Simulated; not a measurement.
# Cm2Cl6, r2SCAN +U: a self-consistent calculation at fixed positions

Program: an electronic-structure code (development build), plane waves with its own PAW datasets. The cell is strained, with displaced atoms. It was generated, and needn't be a real material.

## Input

Lengths are in Å, energies in eV and positions fractional. Keys for the starting density, mixing and convergence are left out.

```yaml
crystal:
  lattice:
    - [3.434056, 6.320571, -0.011208]
    - [-3.614793, 6.42492, -0.276164]
    - [0.150365, -0.094158, 4.288464]
  atoms:
    - { symbol: Cm, position: [0.333154, 0.323194, 0.231911], spin: 7.0 }
    - { symbol: Cm, position: [0.690247, 0.680498, 0.706426], spin: 7.0 }
    - { symbol: Cl, position: [0.389735, 0.900201, 0.280047], spin: 0.0 }
    - { symbol: Cl, position: [0.080688, 0.310192, 0.702535], spin: 0.0 }
    - { symbol: Cl, position: [0.67121, 0.41839, 0.272546], spin: 0.0 }
    - { symbol: Cl, position: [0.605695, 0.0729, 0.775117], spin: 0.0 }
    - { symbol: Cl, position: [0.879837, 0.709593, 0.250588], spin: 0.0 }
    - { symbol: Cl, position: [0.318025, 0.592946, 0.777122], spin: 0.0 }
kpoints:
  mp_grid: { grid: [3, 3, 4], shift: [0.5, 0.0, 0.5] }
magnetization:
  spin_polarized: true
scf:
  occupations: { method: fermi_dirac, width: 0.0103 }
hamiltonian:
  pseudopotentials: { kind: paw }
  xc: r2scan
  hubbard:
    projectors: atomic
    sites: [{ species: Cm, l: f, u_eff: 4.32 }]
    double_counting: amf
basis:
  ecutwfc: 500
```

## Result

- Free energy: -38926.9734 eV per cell, -4865.8717 eV per atom (its zero depends on the PAW datasets)
- Energy extrapolated to zero smearing: -38926.9734 eV per cell
- Valence electrons: 78
- k-points at the start of the run: 18
- Spin: collinear
- Total spin moment of the cell: about 2.0 μB

Electrons near each atom are the smooth valence density's integral over a sphere (radii in Å: Cm 1.40, Cl 1.28). The spheres may overlap, only waves up to 11 Å⁻¹ are summed, and the values aren't ionic charges. The spin moments are the program's own, from other spheres that don't overlap.

| Atom | Electrons | Spin moment, μB |
|---|---|---|
| Cm 1 | 15.19 | 0.94 |
| Cm 2 | 15.38 | 0.93 |
| Cl 3 | 6.31 | 0.01 |
| Cl 4 | 6.34 | 0.01 |
| Cl 5 | 6.33 | 0.01 |
| Cl 6 | 6.38 | 0.01 |
| Cl 7 | 6.41 | 0.01 |
| Cl 8 | 6.28 | 0.01 |

Long-wave Fourier components of the smooth valence density, as its integral over the cell times exp(-iG·r), in electrons:

| h k l | d, Å | Re | Im |
|---|---|---|---|
| 1 1 0 | 6.366 | -22.2 | 0.47 |
| 0 1 0 | 6.227 | -16.6 | 1.66 |
| 1 0 0 | 6.088 | -17.8 | 1.83 |
| 0 0 1 | 4.277 | -3.51 | -0.57 |
| 1 2 0 | 3.677 | 12.1 | -1.59 |
| 0 1 -1 | 3.673 | 12.9 | -3.29 |
| 1 1 -1 | 3.623 | -6.81 | 7.91 |
| 2 1 0 | 3.592 | 11.2 | -5.33 |
| 1 0 1 | 3.570 | -12.7 | -1.33 |
| 1 -1 0 | 3.517 | 15.3 | -0.34 |
| 1 1 1 | 3.482 | 11.4 | 4.48 |
| 1 0 -1 | 3.433 | 11.2 | -5.60 |
| 0 1 1 | 3.394 | -10.1 | -2.24 |
| 2 2 0 | 3.183 | -4.16 | -0.02 |

This state isn't known to be the ground state. An open f shell has many self-consistent states, and a run often ends in a higher one.
